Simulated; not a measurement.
# Ce4S3O4, PBE: a self-consistent calculation at fixed positions

Program: an electronic-structure code (development build), plane waves with its own PAW datasets. The cell is a known structure type with other elements put in, then strained and with its atoms displaced. It was generated, and needn't be a real material.

## Input

Lengths are in Å, energies in eV and positions fractional. Keys for the starting density, mixing and convergence are left out.

```yaml
crystal:
  lattice:
    - [-8.4716, -0.059045, -0.003128]
    - [-0.028075, -4.050708, -0.064016]
    - [0.01642, 2.127891, 6.477833]
  atoms:
    - { symbol: Ce, position: [0.996503, 0.991823, 0.977228] }
    - { symbol: Ce, position: [0.504688, 0.02127, 0.055403] }
    - { symbol: Ce, position: [0.755781, 0.629979, 0.385418] }
    - { symbol: Ce, position: [0.247223, 0.669668, 0.361] }
    - { symbol: S, position: [0.632816, 0.349439, 0.688924] }
    - { symbol: S, position: [0.368187, 0.348195, 0.7017] }
    - { symbol: S, position: [0.010414, 0.301697, 0.61869] }
    - { symbol: O, position: [0.77199, 0.100044, 0.169546] }
    - { symbol: O, position: [0.249106, 0.12909, 0.189845] }
    - { symbol: O, position: [0.997515, 0.586989, 0.163834] }
    - { symbol: O, position: [0.498338, 0.602199, 0.221808] }
kpoints:
  mp_grid: { grid: [2, 5, 3], shift: [0.0, 0.5, 0.5] }
magnetization:
  spin_polarized: false
scf:
  occupations: { method: fermi_dirac }
  lower_state_search: "off"
hamiltonian:
  pseudopotentials: { kind: paw }
  xc: pbe
basis:
  ecutwfc: 420
```

## Result

- Free energy: -31297.3679 eV per cell, -2845.2153 eV per atom (its zero depends on the PAW datasets)
- Energy extrapolated to zero smearing: -31296.8449 eV per cell
- Valence electrons: 90
- k-points at the start of the run: 16
- Spin: not polarised

Electrons near each atom are the smooth valence density's integral over a sphere (radii in Å: Ce 1.40, S 1.32, O 0.95). The spheres may overlap, only waves up to 11 Å⁻¹ are summed, and the values aren't ionic charges.

| Atom | Electrons |
|---|---|
| Ce 1 | 9.33 |
| Ce 2 | 9.43 |
| Ce 3 | 9.37 |
| Ce 4 | 9.43 |
| S 5 | 5.32 |
| S 6 | 5.28 |
| S 7 | 5.25 |
| O 8 | 5.71 |
| O 9 | 5.72 |
| O 10 | 5.66 |
| O 11 | 5.73 |

Long-wave Fourier components of the smooth valence density, as the integral over the cell of the density times exp(-iG·r), in electrons:

| h k l | d, Å | Re | Im |
|---|---|---|---|
| 1 0 0 | 8.471 | -0.41 | 0.16 |
| 0 0 1 | 6.443 | 6.64 | -23.1 |
| 1 0 -1 | 5.129 | 1.87 | -0.90 |
| 1 0 1 | 5.127 | 0.10 | 1.12 |
| 2 0 0 | 4.236 | 3.49 | 1.31 |
| 0 1 -1 | 3.898 | 6.07 | -4.03 |
| 0 1 0 | 3.828 | -1.06 | -0.78 |
| 1 1 -1 | 3.559 | 1.23 | 1.46 |
| 2 0 -1 | 3.540 | 15.0 | -7.43 |
| 2 0 1 | 3.539 | 18.1 | 9.58 |
| 1 -1 1 | 3.523 | 0.86 | 3.92 |
| 1 1 0 | 3.506 | 1.57 | 0.57 |
| 1 -1 0 | 3.472 | 1.63 | -1.17 |
| 0 0 2 | 3.222 | -8.21 | -11.5 |

This state isn't known to be the ground state. Spin polarisation was switched off, and a magnetic state may lie much lower.
